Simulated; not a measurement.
# F6CuSn, PBE with spin-orbit coupling: a self-consistent calculation at fixed positions

Program: an electronic-structure code (development build), plane waves with its own PAW datasets. The cell is strained, with displaced atoms. It was generated, and needn't be a real material.

## Input

Lengths are in Å, energies in eV and positions fractional. Keys for the starting density, mixing and convergence are left out.

```yaml
crystal:
  lattice:
    - [2.611327, 4.390019, 0.067276]
    - [-2.676539, 4.427669, 0.156614]
    - [-2.735025, 1.604512, 4.541186]
  atoms:
    - { symbol: F, position: [0.406984, 0.561727, 0.249112] }
    - { symbol: F, position: [0.024472, 0.184664, 0.232868] }
    - { symbol: F, position: [0.82193, 0.768838, 0.253555] }
    - { symbol: F, position: [0.575644, 0.424502, 0.757516] }
    - { symbol: F, position: [0.003822, 0.811649, 0.754731] }
    - { symbol: F, position: [0.210668, 0.231483, 0.757686] }
    - { symbol: Cu, position: [0.48134, 0.033907, 0.467511], spin: 1, spin_axis: [-0.4938, 0.28969, 0.8199] }
    - { symbol: Sn, position: [0.002427, 0.985893, 0.024573] }
kpoints:
  mp_grid: { grid: [4, 5, 4], shift: [0.5, 0.5, 0.5] }
magnetization:
  noncollinear: true
  spin_orbit: true
scf:
  occupations: { method: fermi_dirac }
hamiltonian:
  pseudopotentials: { kind: paw_fr }
  xc: pbe
basis:
  ecutwfc: 420
```

## Result

- Free energy: -17499.2462 eV per cell, -2187.4058 eV per atom (its zero depends on the PAW datasets)
- Energy extrapolated to zero smearing: -17499.1754 eV per cell
- Valence electrons: 75
- k-points at the start of the run: 80
- Spin: spinor wavefunctions
- Total spin moment of the cell: about (0.5, -0.2, 0.8) μB

Electrons near each atom are the smooth valence density's integral over a sphere (radii in Å: F 0.96, Cu 1.40, Sn 1.40). The spheres may overlap, only waves up to 11 Å⁻¹ are summed, and the values aren't ionic charges. The spin moments are the program's own, under a smooth weight round each atom that overlaps its neighbours', so an atom can show some of a neighbour's spin and they needn't add up to the total.

| Atom | Electrons | Spin moment (x, y, z), μB |
|---|---|---|
| F 1 | 6.75 | 0.03, -0.01, 0.04 |
| F 2 | 6.72 | 0.03, -0.01, 0.04 |
| F 3 | 6.81 | 0.01, -0.01, 0.02 |
| F 4 | 6.68 | 0.03, -0.02, 0.05 |
| F 5 | 6.63 | 0.05, -0.02, 0.07 |
| F 6 | 6.65 | 0.04, -0.02, 0.06 |
| Cu 7 | 17.65 | 0.34, -0.16, 0.49 |
| Sn 8 | 13.33 | 0.01, 0.00, 0.01 |

Long-wave Fourier components of the smooth valence density, as its integral over the cell times exp(-iG·r), in electrons:

| h k l | d, Å | Re | Im |
|---|---|---|---|
| 0 0 1 | 4.453 | -4.44 | -4.78 |
| 0 1 1 | 4.390 | 0.17 | -1.42 |
| 1 0 0 | 4.265 | -0.02 | -4.17 |
| 1 1 0 | 4.121 | -0.76 | 4.28 |
| 1 1 1 | 3.766 | 20.4 | 0.76 |
| 1 0 -1 | 3.741 | 20.8 | 0.92 |
| 0 1 0 | 3.671 | 19.4 | -2.89 |
| 0 1 2 | 2.769 | 24.4 | 0.63 |
| 1 0 1 | 2.679 | 24.4 | 1.56 |
| 1 -1 -1 | 2.643 | 6.32 | 2.91 |
| 1 1 -1 | 2.598 | 24.0 | -3.27 |
| 1 2 1 | 2.581 | 7.92 | 0.40 |
| 2 1 0 | 2.552 | 7.93 | 0.51 |
| 1 1 2 | 2.338 | -10.9 | -7.38 |

This state isn't known to be the ground state.
